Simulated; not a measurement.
# Ti2F6, PBE +U: a self-consistent calculation at fixed positions

Program: an electronic-structure code (development build), plane waves with its own PAW datasets. The cell is a known structure type with other elements put in, at an estimated volume. It was generated, and needn't be a real material.

## Input

Lengths are in Å, energies in eV and positions fractional. Keys for the starting density, mixing and convergence are left out.

```yaml
crystal:
  lattice:
    - [3.85295739, 0.0, 0.0]
    - [0.0, 3.85295739, 0.0]
    - [0.0, 0.0, 7.70591479]
  atoms:
    - { symbol: Ti, position: [0.0, 0.0, 0.0], spin: 1.0 }
    - { symbol: Ti, position: [0.0, 0.0, 0.5], spin: 1.0 }
    - { symbol: F, position: [0.5, 0.0, 0.0] }
    - { symbol: F, position: [0.5, 0.0, 0.5] }
    - { symbol: F, position: [0.0, 0.5, 0.0] }
    - { symbol: F, position: [0.0, 0.5, 0.5] }
    - { symbol: F, position: [0.0, 0.0, 0.25] }
    - { symbol: F, position: [0.0, 0.0, 0.75] }
kpoints:
  mp_grid: { grid: [5, 5, 3], shift: [0.5, 0.5, 0.5] }
magnetization:
  spin_polarized: true
scf:
  occupations: { method: fermi_dirac }
hamiltonian:
  pseudopotentials: { kind: paw }
  xc: pbe
  hubbard:
    projectors: all-electron-ortho-atomic
    sites: [{ species: Ti, l: d, u_eff: 2.75 }]
basis:
  ecutwfc: 420
```

## Result

- Free energy: -9855.8985 eV per cell, -1231.9873 eV per atom (its zero depends on the PAW datasets)
- Energy extrapolated to zero smearing: -9855.8981 eV per cell
- Valence electrons: 66
- k-points at the start of the run: 38 (the crystal's symmetry wasn't imposed)
- Spin: collinear
- Total spin moment of the cell: about 2.0 μB

Electrons near each atom are the smooth valence density's integral over a sphere (radii in Å: Ti 1.40, F 0.96). The spheres may overlap, only waves up to 11 Å⁻¹ are summed, and the values aren't ionic charges. The spin moments are the program's own, from other spheres that don't overlap.

| Atom | Electrons | Spin moment, μB |
|---|---|---|
| Ti 1 | 11.87 | 0.70 |
| Ti 2 | 11.87 | 0.70 |
| F 3 | 6.80 | 0.00 |
| F 4 | 6.80 | 0.00 |
| F 5 | 6.80 | 0.00 |
| F 6 | 6.80 | 0.00 |
| F 7 | 6.80 | 0.01 |
| F 8 | 6.80 | 0.01 |

Long-wave Fourier components of the smooth valence density, as its integral over the cell times exp(-iG·r), in electrons:

| h k l | d, Å | Re | Im |
|---|---|---|---|
| 0 0 2 | 3.853 | 28.8 | 0.00 |
| 0 1 0 | 3.853 | 28.9 | 0.00 |
| 1 0 0 | 3.853 | 28.9 | 0.00 |
| 0 1 2 | 2.724 | 2.86 | 0.00 |
| 0 1 -2 | 2.724 | 2.86 | 0.00 |
| 1 0 2 | 2.724 | 2.86 | 0.00 |
| 1 0 -2 | 2.724 | 2.86 | 0.00 |
| 1 1 0 | 2.724 | 2.94 | 0.00 |
| 1 -1 0 | 2.724 | 2.94 | 0.00 |
| 1 1 1 | 2.569 | 0.20 | 0.00 |
| 1 1 -1 | 2.569 | 0.20 | 0.00 |
| 1 -1 1 | 2.569 | -0.20 | 0.00 |
| 1 -1 -1 | 2.569 | -0.20 | 0.00 |
| 1 1 2 | 2.224 | -15.7 | 0.00 |

This state isn't known to be the ground state.
